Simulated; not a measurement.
# P2O8Y2, a composed functional: a self-consistent calculation at fixed positions

Program: an electronic-structure code (development build), plane waves with its own PAW datasets. The cell is disordered. It was generated, and needn't be a real material.

## Input

Lengths are in Å, energies in eV and positions fractional. Keys for the starting density, mixing and convergence are left out.

```yaml
crystal:
  lattice:
    - [5.248538, 0.397743, 0.719201]
    - [-0.559462, 5.368199, 0.345725]
    - [-0.170168, -1.345687, 5.15486]
  atoms:
    - { symbol: P, position: [0.080276, 0.162417, 0.677289] }
    - { symbol: P, position: [0.126268, 0.067411, 0.226701] }
    - { symbol: O, position: [0.167467, 0.656264, 0.858147] }
    - { symbol: O, position: [0.440026, 0.330922, 0.228058] }
    - { symbol: O, position: [0.742671, 0.210849, 0.259844] }
    - { symbol: O, position: [0.780887, 0.92366, 0.715117] }
    - { symbol: O, position: [0.475555, 0.129882, 0.865045] }
    - { symbol: O, position: [0.564858, 0.387461, 0.710502] }
    - { symbol: O, position: [0.262734, 0.383107, 0.966259] }
    - { symbol: O, position: [0.506087, 0.644177, 0.554263] }
    - { symbol: "Y", position: [0.035635, 0.589222, 0.405237] }
    - { symbol: "Y", position: [0.569937, 0.76376, 0.097593] }
kpoints:
  mp_grid: { grid: [4, 4, 4], shift: [0.5, 0.0, 0.5] }
magnetization:
  spin_polarized: false
scf:
  occupations: { method: fermi_dirac }
  lower_state_search: "off"
hamiltonian:
  pseudopotentials: { kind: paw }
  xc: { exchange: { b88: 0.85, rpbe: 0.15 }, correlation: lyp }
basis:
  ecutwfc: 420
```

## Result

- Free energy: -13776.3373 eV per cell, -1148.0281 eV per atom (its zero depends on the PAW datasets)
- Energy extrapolated to zero smearing: -13776.2390 eV per cell
- Valence electrons: 80
- k-points at the start of the run: 32
- Spin: not polarised

Electrons near each atom are the smooth valence density's integral over a sphere (radii in Å: P 1.39, O 0.95, Y 1.40). The spheres may overlap, only waves up to 11 Å⁻¹ are summed, and the values aren't ionic charges.

| Atom | Electrons |
|---|---|
| P 1 | 4.31 |
| P 2 | 4.48 |
| O 3 | 5.46 |
| O 4 | 5.46 |
| O 5 | 5.45 |
| O 6 | 5.46 |
| O 7 | 5.39 |
| O 8 | 5.37 |
| O 9 | 5.52 |
| O 10 | 5.42 |
| Y 11 | 8.77 |
| Y 12 | 8.68 |

Long-wave Fourier components of the smooth valence density, as its integral over the cell times exp(-iG·r), in electrons:

| h k l | d, Å | Re | Im |
|---|---|---|---|
| 0 1 0 | 5.314 | -8.37 | -1.70 |
| 1 0 0 | 5.295 | -11.6 | -2.27 |
| 0 0 1 | 5.222 | 3.78 | 1.58 |
| 0 1 -1 | 4.125 | 7.27 | -5.40 |
| 1 0 1 | 3.873 | -6.63 | -8.65 |
| 1 -1 0 | 3.759 | 3.58 | 5.07 |
| 1 1 0 | 3.743 | 0.35 | 13.9 |
| 1 0 -1 | 3.580 | -8.70 | -4.31 |
| 0 1 1 | 3.422 | 0.67 | -1.42 |
| 1 -1 1 | 3.362 | 0.69 | 6.19 |
| 1 1 -1 | 3.156 | -0.79 | 3.67 |
| 1 1 1 | 2.940 | -10.8 | 4.26 |
| 1 -1 -1 | 2.813 | 0.58 | -0.91 |
| 0 2 0 | 2.657 | -7.21 | -4.05 |

This state isn't known to be the ground state.
